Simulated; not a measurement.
# W4N2, HSE06: a self-consistent calculation at fixed positions

Program: an electronic-structure code (development build), plane waves with its own PAW datasets. The cell is a known structure type with other elements put in, then strained and with its atoms displaced. It was generated, and needn't be a real material.

## Input

Lengths are in Å, energies in eV and positions fractional. Keys for the starting density, mixing and convergence are left out.

```yaml
crystal:
  lattice:
    - [0.036181, 4.312376, 0.173981]
    - [4.305532, 0.036181, 0.105556]
    - [2.070327, 2.008583, -3.867006]
  atoms:
    - { symbol: W, position: [0.201881, 0.247111, 0.508159] }
    - { symbol: W, position: [0.04058, 0.521866, 0.979588] }
    - { symbol: W, position: [0.517243, 0.993501, 0.027069] }
    - { symbol: W, position: [0.755468, 0.752568, 0.489435] }
    - { symbol: "N", position: [0.004873, 0.032892, 0.983664] }
    - { symbol: "N", position: [0.734437, 0.240234, 0.557776] }
kpoints:
  mp_grid: { grid: [3, 3, 3], shift: [0, 0, 0] }
magnetization:
  spin_polarized: false
scf:
  occupations: { method: fermi_dirac }
hamiltonian:
  pseudopotentials: { kind: paw }
  xc: hse06
basis:
  ecutwfc: 420
```

## Result

The hybrid ran on the mesh above. Its free energy and density were then corrected to a 5×5×5 mesh, by adding the change that a PBE run showed between the two meshes.

- Free energy: -42308.8281 eV per cell, -7051.4714 eV per atom (its zero depends on the PAW datasets)
- Valence electrons: 66
- k-points at the start of the run: 14
- Spin: not polarised

Electrons near each atom are the smooth valence density's integral over a sphere (radii in Å: W 1.40, N 1.02). The spheres may overlap, only waves up to 11 Å⁻¹ are summed, and the values aren't ionic charges.

| Atom | Electrons |
|---|---|
| W 1 | 13.10 |
| W 2 | 12.67 |
| W 3 | 13.01 |
| W 4 | 12.80 |
| N 5 | 5.41 |
| N 6 | 5.37 |

Long-wave Fourier components of the smooth valence density, as its integral over the cell times exp(-iG·r), in electrons:

| h k l | d, Å | Re | Im |
|---|---|---|---|
| 0 0 1 | 3.993 | 0.02 | 1.26 |
| 1 0 0 | 3.922 | 6.31 | 2.72 |
| 0 1 0 | 3.866 | 4.33 | -2.88 |
| 0 1 1 | 3.712 | 5.49 | 2.03 |
| 1 0 1 | 3.665 | 0.98 | -2.19 |
| 1 1 1 | 3.062 | 0.21 | 6.20 |
| 1 -1 0 | 3.021 | -0.23 | 4.46 |
| 1 1 0 | 2.546 | -17.2 | 0.86 |
| 1 -1 -1 | 2.436 | -16.2 | 1.20 |
| 1 -1 1 | 2.383 | -15.7 | -0.02 |
| 1 0 -1 | 2.350 | 0.92 | -5.20 |
| 1 1 2 | 2.329 | -14.9 | -0.39 |
| 0 1 -1 | 2.315 | 0.56 | 3.87 |
| 0 1 2 | 2.216 | -0.37 | -3.75 |

This state isn't known to be the ground state.
